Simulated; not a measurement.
# F6Ti2, r2SCAN: a self-consistent calculation at fixed positions

Program: an electronic-structure code (development build), plane waves with its own PAW datasets. The cell is strained, with displaced atoms. It was generated, and needn't be a real material.

## Input

Lengths are in Å, energies in eV and positions fractional. Keys for the starting density, mixing and convergence are left out.

```yaml
crystal:
  lattice:
    - [5.418961, -0.003587, 0.007819]
    - [-2.712587, 4.737076, 0.010271]
    - [-2.703972, 1.59392, 4.618988]
  atoms:
    - { symbol: F, position: [0.805613, 0.745712, 0.747212] }
    - { symbol: F, position: [0.234158, 0.299382, 0.749534] }
    - { symbol: F, position: [0.689217, 0.196174, 0.745092] }
    - { symbol: F, position: [0.184484, 0.250379, 0.249682] }
    - { symbol: F, position: [0.735131, 0.677425, 0.249506] }
    - { symbol: F, position: [0.305473, 0.807927, 0.263775] }
    - { symbol: Ti, position: [0.003548, 0.023804, 0.981838] }
    - { symbol: Ti, position: [0.487009, 0.49436, 0.500747] }
kpoints:
  mp_grid: { grid: [4, 4, 4], shift: [0.0, 0.5, 0.0] }
magnetization:
  spin_polarized: false
scf:
  occupations: { method: fermi_dirac }
  lower_state_search: "off"
hamiltonian:
  pseudopotentials: { kind: paw }
  xc: r2scan
basis:
  ecutwfc: 500
```

## Result

- Free energy: -9878.2549 eV per cell, -1234.7819 eV per atom (its zero depends on the PAW datasets)
- Energy extrapolated to zero smearing: -9878.1347 eV per cell
- Valence electrons: 66
- k-points at the start of the run: 32
- Spin: not polarised

Electrons near each atom are the smooth valence density's integral over a sphere (radii in Å: F 0.96, Ti 1.40). The spheres may overlap, only waves up to 11 Å⁻¹ are summed, and the values aren't ionic charges.

| Atom | Electrons |
|---|---|
| F 1 | 6.76 |
| F 2 | 6.82 |
| F 3 | 6.78 |
| F 4 | 6.77 |
| F 5 | 6.75 |
| F 6 | 6.76 |
| Ti 7 | 11.54 |
| Ti 8 | 11.48 |

Long-wave Fourier components of the smooth valence density, as the integral over the cell of the density times exp(-iG·r), in electrons:

| h k l | d, Å | Re | Im |
|---|---|---|---|
| 0 0 1 | 4.618 | -0.91 | 1.03 |
| 0 1 0 | 4.473 | -0.65 | -1.98 |
| 1 0 0 | 4.459 | 0.25 | -0.79 |
| 1 -1 -1 | 4.457 | 0.38 | -0.22 |
| 0 1 1 | 3.920 | 27.1 | 0.10 |
| 1 -1 0 | 3.892 | 27.1 | 1.55 |
| 1 0 -1 | 3.880 | 27.4 | -0.82 |
| 1 0 1 | 2.796 | 4.54 | 1.91 |
| 1 -1 -2 | 2.790 | 4.49 | 0.41 |
| 0 1 -1 | 2.788 | 3.96 | -2.35 |
| 1 -2 -1 | 2.729 | 1.59 | 0.15 |
| 1 1 0 | 2.726 | 1.77 | -2.42 |
| 2 -1 -1 | 2.709 | 1.18 | -0.75 |
| 0 1 2 | 2.398 | -0.46 | 0.92 |

This state isn't known to be the ground state.
